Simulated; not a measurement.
# Te6Ta4, a composed functional: a self-consistent calculation at fixed positions

Program: an electronic-structure code (development build), plane waves with its own PAW datasets. The cell matches entry 1539830 of the Crystallography Open Database, at 1.012 times its volume per atom.

## Input

Lengths are in Å, energies in eV and positions fractional. Keys for the starting density, mixing and convergence are left out.

```yaml
crystal:
  lattice:
    - [0.0, 3.508624, 0.0]
    - [0.372667, -1.754312, 7.247703]
    - [10.275399, -1.754312, 0.0]
  atoms:
    - { symbol: Te, position: [0.10522, 0.23811, 0.97233] }
    - { symbol: Te, position: [0.89478, 0.76189, 0.02767] }
    - { symbol: Ta, position: [0.2301, 0.07108, 0.38912] }
    - { symbol: Ta, position: [0.7699, 0.92892, 0.61088] }
    - { symbol: Ta, position: [0.41688, 0.97715, 0.85661] }
    - { symbol: Ta, position: [0.58312, 0.02285, 0.14339] }
    - { symbol: Te, position: [0.18734, 0.66164, 0.71304] }
    - { symbol: Te, position: [0.81266, 0.33836, 0.28696] }
    - { symbol: Te, position: [0.43128, 0.22389, 0.63867] }
    - { symbol: Te, position: [0.56872, 0.77611, 0.36133] }
kpoints:
  mp_grid: { grid: [5, 3, 2], shift: [0.5, 0.0, 0.0] }
magnetization:
  spin_polarized: false
scf:
  occupations: { method: fermi_dirac }
  lower_state_search: "off"
hamiltonian:
  pseudopotentials: { kind: paw }
  xc: { exchange: rpw86, correlation: lyp }
basis:
  ecutwfc: 420
```

## Result

- Free energy: -82135.0432 eV per cell, -8213.5043 eV per atom (its zero depends on the PAW datasets)
- Energy extrapolated to zero smearing: -82134.9704 eV per cell
- Valence electrons: 148
- k-points at the start of the run: 16
- Spin: not polarised

Electrons near each atom are the smooth valence density's integral over a sphere (radii in Å: Te 1.40, Ta 1.40). The spheres may overlap, only waves up to 11 Å⁻¹ are summed, and the values aren't ionic charges.

| Atom | Electrons |
|---|---|
| Te 1 | 14.27 |
| Te 2 | 14.27 |
| Ta 3 | 11.26 |
| Ta 4 | 11.26 |
| Ta 5 | 11.20 |
| Ta 6 | 11.20 |
| Te 7 | 14.27 |
| Te 8 | 14.27 |
| Te 9 | 14.31 |
| Te 10 | 14.31 |

Long-wave Fourier components of the smooth valence density, as its integral over the cell times exp(-iG·r), in electrons:

| h k l | d, Å | Re | Im |
|---|---|---|---|
| 0 0 1 | 10.262 | -0.17 | 0.00 |
| 0 1 0 | 7.248 | 34.7 | 0.00 |
| 0 1 1 | 6.069 | -4.91 | 0.00 |
| 0 1 -1 | 5.782 | 6.33 | 0.00 |
| 0 0 2 | 5.131 | -4.34 | 0.00 |
| 0 1 2 | 4.293 | 10.2 | 0.00 |
| 0 1 -2 | 4.090 | 11.6 | 0.00 |
| 0 2 0 | 3.624 | -26.3 | 0.00 |
| 0 2 1 | 3.474 | 9.35 | 0.00 |
| 0 0 3 | 3.421 | 43.4 | 0.00 |
| 1 0 0 | 3.371 | -5.37 | 0.00 |
| 1 -1 -1 | 3.371 | -5.37 | 0.00 |
| 0 2 -1 | 3.363 | -16.6 | 0.00 |
| 1 0 -1 | 3.357 | -6.73 | 0.00 |

This state isn't known to be the ground state.
